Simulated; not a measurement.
# V2O2I2, PBE: a self-consistent calculation at fixed positions

Program: an electronic-structure code (development build), plane waves with its own PAW datasets. The cell is a known structure type with other elements put in, then strained and with its atoms displaced. It was generated, and needn't be a real material.

## Input

Lengths are in Å, energies in eV and positions fractional. Keys for the starting density, mixing and convergence are left out.

```yaml
crystal:
  lattice:
    - [4.066907, 0.013053, 0.007279]
    - [0.011687, 3.666155, -0.000191]
    - [0.016245, -0.000475, 9.084259]
  atoms:
    - { symbol: V, position: [0.242349, 0.25545, 0.103457] }
    - { symbol: V, position: [0.752932, 0.754119, 0.903749] }
    - { symbol: O, position: [0.256621, 0.708747, 0.965795] }
    - { symbol: O, position: [0.77603, 0.305879, 0.070225] }
    - { symbol: I, position: [0.255997, 0.788096, 0.345522] }
    - { symbol: I, position: [0.757973, 0.279309, 0.666409] }
kpoints:
  mp_grid: { grid: [5, 5, 2], shift: [0.5, 0.5, 0.5] }
magnetization:
  spin_polarized: false
scf:
  occupations: { method: fermi_dirac }
  lower_state_search: "off"
hamiltonian:
  pseudopotentials: { kind: paw }
  xc: pbe
basis:
  ecutwfc: 420
```

## Result

- Free energy: -21986.6524 eV per cell, -3664.4421 eV per atom (its zero depends on the PAW datasets)
- Energy extrapolated to zero smearing: -21986.4607 eV per cell
- Valence electrons: 72
- k-points at the start of the run: 25
- Spin: not polarised

Electrons near each atom are the smooth valence density's integral over a sphere (radii in Å: V 1.40, O 0.95, I 1.40). The spheres may overlap, only waves up to 11 Å⁻¹ are summed, and the values aren't ionic charges.

| Atom | Electrons |
|---|---|
| V 1 | 12.10 |
| V 2 | 11.87 |
| O 3 | 5.60 |
| O 4 | 5.59 |
| I 5 | 15.08 |
| I 6 | 15.08 |

Long-wave Fourier components of the smooth valence density, as its integral over the cell times exp(-iG·r), in electrons:

| h k l | d, Å | Re | Im |
|---|---|---|---|
| 0 0 1 | 9.084 | 13.7 | -1.07 |
| 0 0 2 | 4.542 | 3.04 | -1.28 |
| 1 0 0 | 4.067 | 1.44 | -0.04 |
| 1 0 1 | 3.717 | -26.8 | 0.91 |
| 1 0 -1 | 3.707 | 28.8 | 0.32 |
| 0 1 0 | 3.666 | -2.46 | 0.01 |
| 0 1 -1 | 3.400 | -8.35 | 3.29 |
| 0 1 1 | 3.400 | 1.87 | -3.15 |
| 1 0 2 | 3.035 | 8.11 | -3.65 |
| 0 0 3 | 3.028 | 19.7 | -3.57 |
| 1 0 -2 | 3.025 | -7.41 | -0.23 |
| 0 1 -2 | 2.853 | 35.0 | -1.57 |
| 0 1 2 | 2.853 | -38.8 | 8.02 |
| 1 1 0 | 2.732 | 10.2 | -5.65 |

This state isn't known to be the ground state.
